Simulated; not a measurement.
# Ga2SiMn3Ho3, a composed functional: a self-consistent calculation at fixed positions

Program: an electronic-structure code (development build), plane waves with its own PAW datasets. The cell is strained, with displaced atoms. It was generated, and needn't be a real material.

## Input

Lengths are in Å, energies in eV and positions fractional. Keys for the starting density, mixing and convergence are left out.

```yaml
crystal:
  lattice:
    - [3.541851, 6.058955, -0.020172]
    - [-3.483775, 6.025425, -0.145361]
    - [0.076423, -0.058342, 4.237366]
  atoms:
    - { symbol: Ga, position: [0.377723, 0.286672, 0.029084] }
    - { symbol: Ga, position: [0.691578, 0.688062, 0.925138] }
    - { symbol: Si, position: [0.013925, 0.026205, 0.49134] }
    - { symbol: Mn, position: [0.235087, 0.808557, 0.031436] }
    - { symbol: Mn, position: [0.779864, 0.993722, 0.062261] }
    - { symbol: Mn, position: [0.006361, 0.192008, 0.967493] }
    - { symbol: Ho, position: [0.586027, 0.423349, 0.478769] }
    - { symbol: Ho, position: [0.456352, 0.024142, 0.498164] }
    - { symbol: Ho, position: [0.981411, 0.572397, 0.480772] }
kpoints:
  mp_grid: { grid: [3, 3, 4], shift: [0.0, 0.5, 0.5] }
magnetization:
  spin_polarized: false
scf:
  occupations: { method: fermi_dirac }
hamiltonian:
  pseudopotentials: { kind: paw }
  xc: { exchange: r2scan, correlation: pbesol }
basis:
  ecutwfc: 500
```

## Result

- Free energy: -53970.1046 eV per cell, -5996.6783 eV per atom (its zero depends on the PAW datasets)
- Energy extrapolated to zero smearing: -53969.4434 eV per cell
- Valence electrons: 138
- k-points at the start of the run: 18
- Spin: not polarised

Electrons near each atom are the smooth valence density's integral over a sphere (radii in Å: Ga 1.40, Si 1.40, Mn 1.40, Ho 1.40). The spheres may overlap, only waves up to 11 Å⁻¹ are summed, and the values aren't ionic charges.

| Atom | Electrons |
|---|---|
| Ga 1 | 12.29 |
| Ga 2 | 12.33 |
| Si 3 | 3.54 |
| Mn 4 | 14.31 |
| Mn 5 | 14.48 |
| Mn 6 | 14.58 |
| Ho 7 | 18.89 |
| Ho 8 | 19.04 |
| Ho 9 | 18.91 |

Long-wave Fourier components of the smooth valence density, as its integral over the cell times exp(-iG·r), in electrons:

| h k l | d, Å | Re | Im |
|---|---|---|---|
| 1 0 0 | 6.098 | -7.59 | 8.53 |
| 0 1 0 | 6.044 | 4.51 | -3.79 |
| 1 1 0 | 6.040 | -9.59 | 0.94 |
| 0 0 1 | 4.234 | 4.72 | -6.24 |
| 0 1 -1 | 3.543 | 24.8 | 4.56 |
| 1 1 -1 | 3.513 | 5.77 | 1.96 |
| 1 -1 0 | 3.511 | -1.59 | -16.0 |
| 2 1 0 | 3.509 | -2.61 | -8.37 |
| 1 0 1 | 3.506 | 12.5 | -3.89 |
| 1 2 0 | 3.478 | 1.27 | -4.93 |
| 1 0 -1 | 3.450 | 16.8 | -5.82 |
| 1 1 1 | 3.423 | 27.6 | -7.23 |
| 0 1 1 | 3.397 | 21.1 | -0.64 |
| 2 0 0 | 3.049 | 16.3 | 2.05 |

This state isn't known to be the ground state.
